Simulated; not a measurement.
# GeBaGaH, PBE: a self-consistent calculation at fixed positions

Program: an electronic-structure code (development build), plane waves with its own PAW datasets. The cell matches entry 4124015 of the Crystallography Open Database, at 0.991 times its volume per atom.

## Input

Lengths are in Å, energies in eV and positions fractional. Keys for the starting density, mixing and convergence are left out.

```yaml
crystal:
  lattice:
    - [2.160975, 3.742917, 0.0]
    - [-2.160975, 3.742917, 0.0]
    - [0.0, 0.0, 5.174593]
  atoms:
    - { symbol: Ge, position: [0.3333, 0.3334, 0.4437] }
    - { symbol: Ba, position: [0.0, 0.0, 0.0] }
    - { symbol: Ga, position: [0.6667, 0.6666, 0.5432] }
    - { symbol: H, position: [0.6667, 0.6666, 0.873] }
kpoints:
  mp_grid: { grid: [5, 5, 4], shift: [0.0, 0.0, 0.0] }
magnetization:
  spin_polarized: false
scf:
  occupations: { method: gaussian, width: 0.0495 }
  lower_state_search: "off"
hamiltonian:
  pseudopotentials: { kind: paw }
  xc: pbe
basis:
  ecutwfc: 420
```

## Result

- Free energy: -14045.4106 eV per cell, -3511.3527 eV per atom (its zero depends on the PAW datasets)
- Energy extrapolated to zero smearing: -14045.4106 eV per cell
- Valence electrons: 38
- k-points at the start of the run: 33
- Spin: not polarised

Electrons near each atom are the smooth valence density's integral over a sphere (radii in Å: Ge 1.40, Ba 1.40, Ga 1.40, H 0.66). The spheres may overlap, only waves up to 11 Å⁻¹ are summed, and the values aren't ionic charges.

| Atom | Electrons |
|---|---|
| Ge 1 | 13.01 |
| Ba 2 | 7.41 |
| Ga 3 | 12.19 |
| H 4 | 0.69 |

Long-wave Fourier components of the smooth valence density, as its integral over the cell times exp(-iG·r), in electrons:

| h k l | d, Å | Re | Im |
|---|---|---|---|
| 0 0 1 | 5.175 | -15.0 | -0.56 |
| 0 1 0 | 3.743 | -6.15 | -0.01 |
| 1 0 0 | 3.743 | -6.14 | -0.01 |
| 1 1 0 | 3.743 | -6.14 | 0.01 |
| 0 1 1 | 3.033 | 6.67 | 0.97 |
| 0 1 -1 | 3.033 | 17.7 | 0.53 |
| 1 0 1 | 3.033 | 6.66 | 0.97 |
| 1 0 -1 | 3.033 | 17.7 | 0.53 |
| 1 1 1 | 3.033 | 17.7 | -0.53 |
| 1 1 -1 | 3.033 | 6.66 | -0.97 |
| 0 0 2 | 2.587 | 16.2 | 2.06 |
| 1 2 0 | 2.161 | 16.9 | 0.00 |
| 1 -1 0 | 2.161 | 16.9 | 0.00 |
| 2 1 0 | 2.161 | 16.9 | 0.00 |

This state isn't known to be the ground state.
